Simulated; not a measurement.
# In6Ni, B3LYP: a self-consistent calculation at fixed positions

Program: an electronic-structure code (development build), plane waves with its own PAW datasets. The system is an isolated atom, molecule or cluster in a periodic box.

## Input

Lengths are in Å, energies in eV and positions fractional. Keys for the starting density, mixing and convergence are left out.

```yaml
crystal:
  lattice:
    - [11.935481, 0.0, 0.0]
    - [0.0, 11.935481, 0.0]
    - [0.0, 0.0, 11.935481]
  atoms:
    - { symbol: In, position: [0.322861352, 0.439879101, 0.376752514] }
    - { symbol: In, position: [0.322861352, 0.439879101, 0.623247486] }
    - { symbol: In, position: [0.5, 0.613180248, 0.688566221] }
    - { symbol: Ni, position: [0.5, 0.5, 0.5] }
    - { symbol: In, position: [0.677138648, 0.439879101, 0.376752514] }
    - { symbol: In, position: [0.677138648, 0.439879101, 0.623247486] }
    - { symbol: In, position: [0.5, 0.613180248, 0.311433779] }
kpoints:
  mp_grid: { grid: [1, 1, 1], shift: [0, 0, 0] }
magnetization:
  spin_polarized: false
scf:
  occupations: { method: fermi_dirac }
hamiltonian:
  pseudopotentials: { kind: paw }
  xc: b3lyp
basis:
  ecutwfc: 420
```

## Result

- Free energy: -39512.9715 eV per cell, -5644.7102 eV per atom (its zero depends on the PAW datasets)
- Valence electrons: 96
- k-points at the start of the run: 1
- Spin: not polarised

Electrons near each atom are the smooth valence density's integral over a sphere (radii in Å: In 1.40, Ni 1.38). The spheres may overlap, only waves up to 11 Å⁻¹ are summed, and the values aren't ionic charges.

| Atom | Electrons |
|---|---|
| In 1 | 11.35 |
| In 2 | 11.35 |
| In 3 | 11.36 |
| Ni 4 | 17.65 |
| In 5 | 11.35 |
| In 6 | 11.35 |
| In 7 | 11.36 |

Long-wave Fourier components of the smooth valence density, as its integral over the cell times exp(-iG·r), in electrons:

| h k l | d, Å | Re | Im |
|---|---|---|---|
| 0 0 1 | 11.935 | -62.7 | 0.00 |
| 0 1 0 | 11.935 | -82.8 | -2.15 |
| 1 0 0 | 11.935 | -64.5 | 0.00 |
| 0 1 1 | 8.440 | 55.9 | 6.75 |
| 0 1 -1 | 8.440 | 55.9 | 6.75 |
| 1 0 1 | 8.440 | 41.3 | 0.00 |
| 1 0 -1 | 8.440 | 41.3 | 0.00 |
| 1 1 0 | 8.440 | 55.0 | -7.82 |
| 1 -1 0 | 8.440 | 55.0 | 7.82 |
| 1 1 1 | 6.891 | -37.0 | 0.34 |
| 1 1 -1 | 6.891 | -37.0 | 0.34 |
| 1 -1 1 | 6.891 | -37.0 | -0.34 |
| 1 -1 -1 | 6.891 | -37.0 | -0.34 |
| 0 0 2 | 5.968 | 2.24 | 0.00 |

This state isn't known to be the ground state.
